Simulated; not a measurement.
# O2N4H8C2, r2SCAN: a self-consistent calculation at fixed positions

Program: an electronic-structure code (development build), plane waves with its own PAW datasets. The cell is strained, with displaced atoms. It was generated, and needn't be a real material.

## Input

Lengths are in Å, energies in eV and positions fractional. Keys for the starting density, mixing and convergence are left out.

```yaml
crystal:
  lattice:
    - [5.297672, 0.014957, -0.035278]
    - [0.014957, 5.43507, -0.045684]
    - [-0.029637, -0.038379, 4.516413]
  atoms:
    - { symbol: O, position: [0.997266, 0.50231, 0.604024] }
    - { symbol: O, position: [0.529954, 0.005919, 0.40463] }
    - { symbol: "N", position: [0.137616, 0.65689, 0.157358] }
    - { symbol: "N", position: [0.646978, 0.856554, 0.83613] }
    - { symbol: "N", position: [0.834807, 0.36715, 0.174574] }
    - { symbol: "N", position: [0.351236, 0.154121, 0.839304] }
    - { symbol: H, position: [0.251576, 0.73133, 0.296791] }
    - { symbol: H, position: [0.759493, 0.749364, 0.711008] }
    - { symbol: H, position: [0.76145, 0.247991, 0.290441] }
    - { symbol: H, position: [0.239935, 0.264872, 0.727986] }
    - { symbol: H, position: [0.127152, 0.650631, 0.976364] }
    - { symbol: H, position: [0.641008, 0.864506, 0.024824] }
    - { symbol: H, position: [0.86015, 0.338561, 0.974926] }
    - { symbol: H, position: [0.381589, 0.13763, 0.03747] }
    - { symbol: C, position: [0.015082, 0.51066, 0.324829] }
    - { symbol: C, position: [0.496666, 0.997941, 0.685857] }
kpoints:
  mp_grid: { grid: [4, 4, 4], shift: [0.5, 0.0, 0.0] }
magnetization:
  spin_polarized: false
scf:
  occupations: { method: gaussian, width: 0.1894 }
  lower_state_search: "off"
hamiltonian:
  pseudopotentials: { kind: paw }
  xc: r2scan
basis:
  ecutwfc: 500
```

## Result

- Free energy: -3306.8810 eV per cell, -206.6801 eV per atom (its zero depends on the PAW datasets)
- Energy extrapolated to zero smearing: -3306.8810 eV per cell
- Valence electrons: 48
- k-points at the start of the run: 32
- Spin: not polarised

Electrons near each atom are the smooth valence density's integral over a sphere (radii in Å: O 0.95, N 1.02, H 0.66, C 1.06). The spheres may overlap, only waves up to 11 Å⁻¹ are summed, and the values aren't ionic charges.

| Atom | Electrons |
|---|---|
| O 1 | 6.00 |
| O 2 | 5.98 |
| N 3 | 6.00 |
| N 4 | 5.92 |
| N 5 | 5.77 |
| N 6 | 5.81 |
| H 7 | 1.08 |
| H 8 | 0.97 |
| H 9 | 1.14 |
| H 10 | 1.01 |
| H 11 | 1.41 |
| H 12 | 1.33 |
| H 13 | 1.15 |
| H 14 | 1.18 |
| C 15 | 5.61 |
| C 16 | 5.68 |

Long-wave Fourier components of the smooth valence density, as its integral over the cell times exp(-iG·r), in electrons:

| h k l | d, Å | Re | Im |
|---|---|---|---|
| 0 1 0 | 5.434 | -0.15 | 0.28 |
| 1 0 0 | 5.297 | -0.04 | 1.40 |
| 0 0 1 | 4.516 | 0.01 | 0.14 |
| 1 1 0 | 3.804 | -21.7 | 1.86 |
| 1 -1 0 | 3.783 | -21.8 | -0.41 |
| 0 1 -1 | 3.502 | -0.04 | -6.09 |
| 1 0 -1 | 3.459 | -1.05 | 5.21 |
| 0 1 1 | 3.445 | 0.30 | 6.50 |
| 1 0 1 | 3.414 | 0.58 | -6.79 |
| 1 1 -1 | 2.940 | 4.81 | 9.30 |
| 1 -1 1 | 2.903 | 5.09 | 8.08 |
| 1 -1 -1 | 2.897 | 6.19 | -10.1 |
| 1 1 1 | 2.879 | 5.84 | -10.1 |
| 0 2 0 | 2.717 | 6.12 | -0.31 |

This state isn't known to be the ground state.
